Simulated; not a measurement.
# HfPt, a composed functional +U: a self-consistent calculation at fixed positions

Program: an electronic-structure code (development build), plane waves with its own PAW datasets. The cell matches entry 1522741 of the Crystallography Open Database, at 1.035 times its volume per atom.

## Input

Lengths are in Å, energies in eV and positions fractional. Keys for the starting density, mixing and convergence are left out.

```yaml
crystal:
  lattice:
    - [3.26752, 0.0, 0.0]
    - [0.0, 3.26752, 0.0]
    - [0.0, 0.0, 3.26752]
  atoms:
    - { symbol: Hf, position: [0.0, 0.0, 0.0] }
    - { symbol: Pt, position: [0.5, 0.5, 0.5] }
kpoints:
  mp_grid: { grid: [6, 6, 6], shift: [0.5, 0.5, 0.5] }
magnetization:
  spin_polarized: false
scf:
  occupations: { method: fermi_dirac }
  lower_state_search: "off"
hamiltonian:
  pseudopotentials: { kind: paw }
  xc: { exchange: { b88: 0.28, rpw86: 0.72 }, correlation: pbesol }
  hubbard:
    projectors: all-electron-ortho-atomic
    sites: [{ species: Pt, l: d, u_eff: 5.8 }]
basis:
  ecutwfc: 420
```

## Result

- Free energy: -28402.1256 eV per cell, -14201.0628 eV per atom (its zero depends on the PAW datasets)
- Energy extrapolated to zero smearing: -28402.1047 eV per cell
- Valence electrons: 44
- k-points at the start of the run: 10
- Spin: not polarised

Electrons near each atom are the smooth valence density's integral over a sphere (radii in Å: Hf 1.40, Pt 1.40). The spheres may overlap, only waves up to 11 Å⁻¹ are summed, and the values aren't ionic charges.

| Atom | Electrons |
|---|---|
| Hf 1 | 24.02 |
| Pt 2 | 17.38 |

Eigenvalues of the Hubbard occupation matrices (for one spin):

- Pt 2 5d: 0.91 0.91 0.91 0.93 0.93

Long-wave Fourier components of the smooth valence density, as its integral over the cell times exp(-iG·r), in electrons:

| h k l | d, Å | Re | Im |
|---|---|---|---|
| 0 0 1 | 3.268 | 6.46 | 0.00 |
| 0 1 0 | 3.268 | 6.46 | 0.00 |
| 1 0 0 | 3.268 | 6.46 | 0.00 |
| 0 1 1 | 2.311 | 22.2 | 0.00 |
| 0 1 -1 | 2.311 | 22.2 | 0.00 |
| 1 0 1 | 2.311 | 22.2 | 0.00 |
| 1 0 -1 | 2.311 | 22.2 | 0.00 |
| 1 1 0 | 2.311 | 22.2 | 0.00 |
| 1 -1 0 | 2.311 | 22.2 | 0.00 |
| 1 1 1 | 1.887 | 5.66 | 0.00 |
| 1 1 -1 | 1.887 | 5.66 | 0.00 |
| 1 -1 1 | 1.887 | 5.66 | 0.00 |
| 1 -1 -1 | 1.887 | 5.66 | 0.00 |
| 0 0 2 | 1.634 | 13.3 | 0.00 |

This state isn't known to be the ground state.
